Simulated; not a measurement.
# Na4Sn2Pb2, r2SCAN: a self-consistent calculation at fixed positions

Program: an electronic-structure code (development build), plane waves with its own PAW datasets. The cell is a known structure type with other elements put in, at an estimated volume. It was generated, and needn't be a real material.

## Input

Lengths are in Å, energies in eV and positions fractional. Keys for the starting density, mixing and convergence are left out.

```yaml
crystal:
  lattice:
    - [5.346643, 0.0, 0.0]
    - [-2.673322, 4.630329, 0.0]
    - [0.0, 0.0, 10.642017]
  atoms:
    - { symbol: Na, position: [0.3333, 0.6667, 0.5808] }
    - { symbol: Na, position: [0.6666, 0.3333, 0.0808] }
    - { symbol: Na, position: [0.3333, 0.6667, 0.9192] }
    - { symbol: Na, position: [0.6667, 0.3334, 0.4192] }
    - { symbol: Sn, position: [0.0, 0.0, 0.25] }
    - { symbol: Sn, position: [0.0, 0.0, 0.75] }
    - { symbol: Pb, position: [0.3333, 0.6667, 0.25] }
    - { symbol: Pb, position: [0.6666, 0.3333, 0.75] }
kpoints:
  mp_grid: { grid: [4, 4, 2], shift: [0.0, 0.0, 0.5] }
magnetization:
  spin_polarized: false
scf:
  occupations: { method: fermi_dirac }
  lower_state_search: "off"
hamiltonian:
  pseudopotentials: { kind: paw }
  xc: r2scan
basis:
  ecutwfc: 500
```

## Result

- Free energy: -41874.7557 eV per cell, -5234.3445 eV per atom (its zero depends on the PAW datasets)
- Energy extrapolated to zero smearing: -41874.7147 eV per cell
- Valence electrons: 92
- k-points at the start of the run: 16
- Spin: not polarised

Electrons near each atom are the smooth valence density's integral over a sphere (radii in Å: Na 1.40, Sn 1.40, Pb 1.40). The spheres may overlap, only waves up to 11 Å⁻¹ are summed, and the values aren't ionic charges.

| Atom | Electrons |
|---|---|
| Na 1 | 8.18 |
| Na 2 | 8.18 |
| Na 3 | 8.18 |
| Na 4 | 8.18 |
| Sn 5 | 12.13 |
| Sn 6 | 12.13 |
| Pb 7 | 12.04 |
| Pb 8 | 12.04 |

Long-wave Fourier components of the smooth valence density, as its integral over the cell times exp(-iG·r), in electrons:

| h k l | d, Å | Re | Im |
|---|---|---|---|
| 0 0 2 | 5.321 | -28.9 | 0.00 |
| 0 1 0 | 4.630 | -3.95 | 0.00 |
| 1 -1 0 | 4.630 | -3.96 | -0.01 |
| 1 0 0 | 4.630 | -3.95 | -0.01 |
| 0 1 1 | 4.246 | 4.81 | 0.00 |
| 0 1 -1 | 4.246 | -4.81 | 0.00 |
| 1 -1 1 | 4.246 | 4.81 | 0.00 |
| 1 -1 -1 | 4.246 | -4.81 | 0.00 |
| 1 0 1 | 4.246 | -4.81 | -0.01 |
| 1 0 -1 | 4.246 | 4.80 | 0.00 |
| 0 1 2 | 3.493 | -17.0 | 0.00 |
| 0 1 -2 | 3.493 | -17.0 | 0.00 |
| 1 -1 2 | 3.493 | -17.0 | 0.00 |
| 1 -1 -2 | 3.493 | -17.0 | 0.00 |

This state isn't known to be the ground state.
